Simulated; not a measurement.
# Eu2Al2F10, r2SCAN: a self-consistent calculation at fixed positions

Program: an electronic-structure code (development build), plane waves with its own PAW datasets. The cell is a known structure type with other elements put in, at an estimated volume. It was generated, and needn't be a real material.

## Input

Lengths are in Å, energies in eV and positions fractional. Keys for the starting density, mixing and convergence are left out.

```yaml
crystal:
  lattice:
    - [4.537036, 3.289767, 0.0]
    - [4.537036, -3.289767, 0.0]
    - [3.239741, 0.0, -6.935009]
  atoms:
    - { symbol: Eu, position: [0.5424, 0.4576, 0.75] }
    - { symbol: Eu, position: [0.4576, 0.5424, 0.25] }
    - { symbol: Al, position: [0.0, 0.0, 0.0] }
    - { symbol: Al, position: [0.0, 0.0, 0.5] }
    - { symbol: F, position: [0.9422, 0.0578, 0.75] }
    - { symbol: F, position: [0.0578, 0.9422, 0.25] }
    - { symbol: F, position: [0.7283, 0.2945, 0.0263] }
    - { symbol: F, position: [0.7055, 0.2717, 0.4737] }
    - { symbol: F, position: [0.2717, 0.7055, 0.9737] }
    - { symbol: F, position: [0.2945, 0.7283, 0.5263] }
    - { symbol: F, position: [0.7611, 0.7967, 0.113] }
    - { symbol: F, position: [0.2033, 0.2389, 0.387] }
    - { symbol: F, position: [0.2389, 0.2033, 0.887] }
    - { symbol: F, position: [0.7967, 0.7611, 0.613] }
kpoints:
  mp_grid: { grid: [4, 4, 3], shift: [0.5, 0.5, 0.5] }
magnetization:
  spin_polarized: false
scf:
  occupations: { method: fermi_dirac }
hamiltonian:
  pseudopotentials: { kind: paw }
  xc: r2scan
basis:
  ecutwfc: 500
```

## Result

- Free energy: -26748.6746 eV per cell, -1910.6196 eV per atom (its zero depends on the PAW datasets)
- Energy extrapolated to zero smearing: -26748.5203 eV per cell
- Valence electrons: 110
- k-points at the start of the run: 24 (the crystal's symmetry wasn't imposed)
- Spin: not polarised

Electrons near each atom are the smooth valence density's integral over a sphere (radii in Å: Eu 1.40, Al 1.40, F 0.96). The spheres may overlap, only waves up to 11 Å⁻¹ are summed, and the values aren't ionic charges.

| Atom | Electrons |
|---|---|
| Eu 1 | 14.85 |
| Eu 2 | 14.85 |
| Al 3 | 3.59 |
| Al 4 | 3.60 |
| F 5 | 6.79 |
| F 6 | 6.79 |
| F 7 | 6.79 |
| F 8 | 6.79 |
| F 9 | 6.79 |
| F 10 | 6.79 |
| F 11 | 6.79 |
| F 12 | 6.79 |
| F 13 | 6.79 |
| F 14 | 6.79 |

Long-wave Fourier components of the smooth valence density, as the integral over the cell of the density times exp(-iG·r), in electrons:

| h k l | d, Å | Re | Im |
|---|---|---|---|
| 0 1 0 | 5.137 | -11.6 | 0.00 |
| 1 0 0 | 5.137 | -11.6 | 0.00 |
| 0 1 1 | 4.776 | 7.33 | 0.00 |
| 1 0 1 | 4.776 | -7.33 | 0.00 |
| 1 1 0 | 4.111 | 39.7 | 0.00 |
| 1 0 -1 | 3.688 | 5.77 | 0.00 |
| 0 1 -1 | 3.688 | -5.77 | 0.00 |
| 1 1 2 | 3.472 | -6.44 | 0.00 |
| 0 0 2 | 3.467 | -6.56 | 0.00 |
| 0 1 2 | 3.308 | 29.3 | 0.00 |
| 1 0 2 | 3.308 | 29.3 | 0.00 |
| 1 -1 0 | 3.290 | 29.2 | 0.00 |
| 1 -1 1 | 2.972 | 4.37 | 0.00 |
| 1 -1 -1 | 2.972 | -4.38 | 0.00 |

This state isn't known to be the ground state. Spin polarisation was switched off, and a magnetic state may lie much lower.
